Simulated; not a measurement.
# Ti2As2, PBE +U: a self-consistent calculation at fixed positions

Program: an electronic-structure code (development build), plane waves with its own PAW datasets. The cell is a known structure type with other elements put in, at an estimated volume. It was generated, and needn't be a real material.

## Input

Lengths are in Å, energies in eV and positions fractional. Keys for the starting density, mixing and convergence are left out.

```yaml
crystal:
  lattice:
    - [5.19258203, 2.59629101, 2.59629101]
    - [2.59629101, 5.19258203, 2.59629101]
    - [2.59629101, 2.59629101, 5.19258203]
  symmetry: { detect: false, time_reversal: true }
  atoms:
    - { symbol: Ti, position: [0.0, 0.0, 0.0], spin: 1.0 }
    - { symbol: Ti, position: [0.5, 0.5, 0.5], spin: 1.0 }
    - { symbol: As, position: [0.25, 0.25, 0.25] }
    - { symbol: As, position: [0.75, 0.75, 0.75] }
kpoints:
  mp_grid: { grid: [6, 6, 6], shift: [0.0, 0.0, 0.0] }
magnetization:
  spin_polarized: true
scf:
  occupations: { method: fermi_dirac }
hamiltonian:
  pseudopotentials: { kind: paw }
  xc: pbe
  hubbard:
    projectors: all-electron-ortho-atomic
    sites: [{ species: Ti, l: d, u_eff: 6.04 }]
basis:
  ecutwfc: 420
```

## Result

- Free energy: -14705.2858 eV per cell, -3676.3215 eV per atom (its zero depends on the PAW datasets)
- Energy extrapolated to zero smearing: -14705.2827 eV per cell
- Valence electrons: 54
- k-points at the start of the run: 112
- Spin: collinear
- Total spin moment of the cell: about 0.0 μB

Electrons near each atom are the smooth valence density's integral over a sphere (radii in Å: Ti 1.40, As 1.40). The spheres may overlap, only waves up to 11 Å⁻¹ are summed, and the values aren't ionic charges. The spin moments are the program's own, from other spheres that don't overlap.

| Atom | Electrons | Spin moment, μB |
|---|---|---|
| Ti 1 | 10.89 | -1.05 |
| Ti 2 | 10.89 | 1.02 |
| As 3 | 14.51 | 0.01 |
| As 4 | 14.51 | 0.01 |

Long-wave Fourier components of the smooth valence density, as the integral over the cell of the density times exp(-iG·r), in electrons:

| h k l | d, Å | Re | Im |
|---|---|---|---|
| 0 0 1 | 3.131 | -0.06 | 0.00 |
| 0 1 0 | 3.131 | -0.06 | 0.00 |
| 1 0 0 | 3.131 | -0.06 | 0.00 |
| 0 1 1 | 2.998 | -5.78 | 0.00 |
| 1 0 1 | 2.998 | -5.87 | 0.00 |
| 1 1 0 | 2.998 | -5.87 | 0.00 |
| 2 2 2 | 2.998 | -5.88 | 0.00 |
| 1 1 2 | 2.596 | 31.0 | 0.00 |
| 2 1 1 | 2.596 | 31.0 | 0.00 |
| 1 2 1 | 2.596 | 31.0 | 0.00 |
| 1 2 2 | 2.382 | 0.17 | 0.00 |
| 2 1 2 | 2.382 | 0.03 | 0.00 |
| 2 2 1 | 2.382 | 0.03 | 0.00 |
| 2 2 3 | 1.999 | 0.17 | 0.00 |

This state isn't known to be the ground state.
